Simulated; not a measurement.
# Cl6Ti2, PBE: a self-consistent calculation at fixed positions

Program: an electronic-structure code (development build), plane waves with its own PAW datasets. The cell is strained, with displaced atoms. It was generated, and needn't be a real material.

## Input

Lengths are in Å, energies in eV and positions fractional. Keys for the starting density, mixing and convergence are left out.

```yaml
crystal:
  lattice:
    - [6.293432, 0.034411, -0.012018]
    - [-3.116915, 5.429072, 0.170194]
    - [-0.011156, 0.175977, 5.806096]
  atoms:
    - { symbol: Cl, position: [0.311268, 0.99857, 0.254482] }
    - { symbol: Cl, position: [0.31486, 0.31649, 0.745859] }
    - { symbol: Cl, position: [0.010097, 0.311724, 0.26588] }
    - { symbol: Cl, position: [0.680957, 0.001279, 0.754285] }
    - { symbol: Cl, position: [0.68205, 0.692124, 0.258405] }
    - { symbol: Cl, position: [0.998891, 0.692501, 0.742261] }
    - { symbol: Ti, position: [0.000613, 0.00327, 0.996218] }
    - { symbol: Ti, position: [0.994356, 0.000267, 0.501451] }
kpoints:
  mp_grid: { grid: [4, 4, 3], shift: [0.5, 0.0, 0.0] }
magnetization:
  spin_polarized: false
scf:
  occupations: { method: fermi_dirac }
  lower_state_search: "off"
hamiltonian:
  pseudopotentials: { kind: paw }
  xc: pbe
basis:
  ecutwfc: 420
```

## Result

- Free energy: -11489.1005 eV per cell, -1436.1376 eV per atom (its zero depends on the PAW datasets)
- Energy extrapolated to zero smearing: -11489.0375 eV per cell
- Valence electrons: 66
- k-points at the start of the run: 24
- Spin: not polarised

Electrons near each atom are the smooth valence density's integral over a sphere (radii in Å: Cl 1.28, Ti 1.40). The spheres may overlap, only waves up to 11 Å⁻¹ are summed, and the values aren't ionic charges.

| Atom | Electrons |
|---|---|
| Cl 1 | 6.22 |
| Cl 2 | 6.22 |
| Cl 3 | 6.26 |
| Cl 4 | 6.22 |
| Cl 5 | 6.22 |
| Cl 6 | 6.24 |
| Ti 7 | 10.87 |
| Ti 8 | 11.03 |

Long-wave Fourier components of the smooth valence density, as its integral over the cell times exp(-iG·r), in electrons:

| h k l | d, Å | Re | Im |
|---|---|---|---|
| 0 0 1 | 5.798 | -1.34 | 0.35 |
| 1 0 0 | 5.474 | 22.0 | -0.17 |
| 0 1 0 | 5.439 | 22.6 | -0.04 |
| 1 -1 0 | 5.421 | 22.7 | 0.88 |
| 0 1 1 | 4.092 | 0.44 | 0.10 |
| 1 0 1 | 4.034 | -0.95 | 0.01 |
| 1 -1 -1 | 4.029 | -0.62 | -0.15 |
| 1 0 -1 | 3.928 | -0.21 | -0.38 |
| 1 -1 1 | 3.895 | 0.32 | -0.22 |
| 0 1 -1 | 3.852 | 0.31 | -0.22 |
| 1 1 0 | 3.157 | 4.10 | 0.21 |
| 2 -1 0 | 3.147 | 4.66 | 0.34 |
| 1 -2 0 | 3.127 | 3.80 | 0.36 |
| 0 0 2 | 2.899 | -6.09 | 1.11 |

This state isn't known to be the ground state.
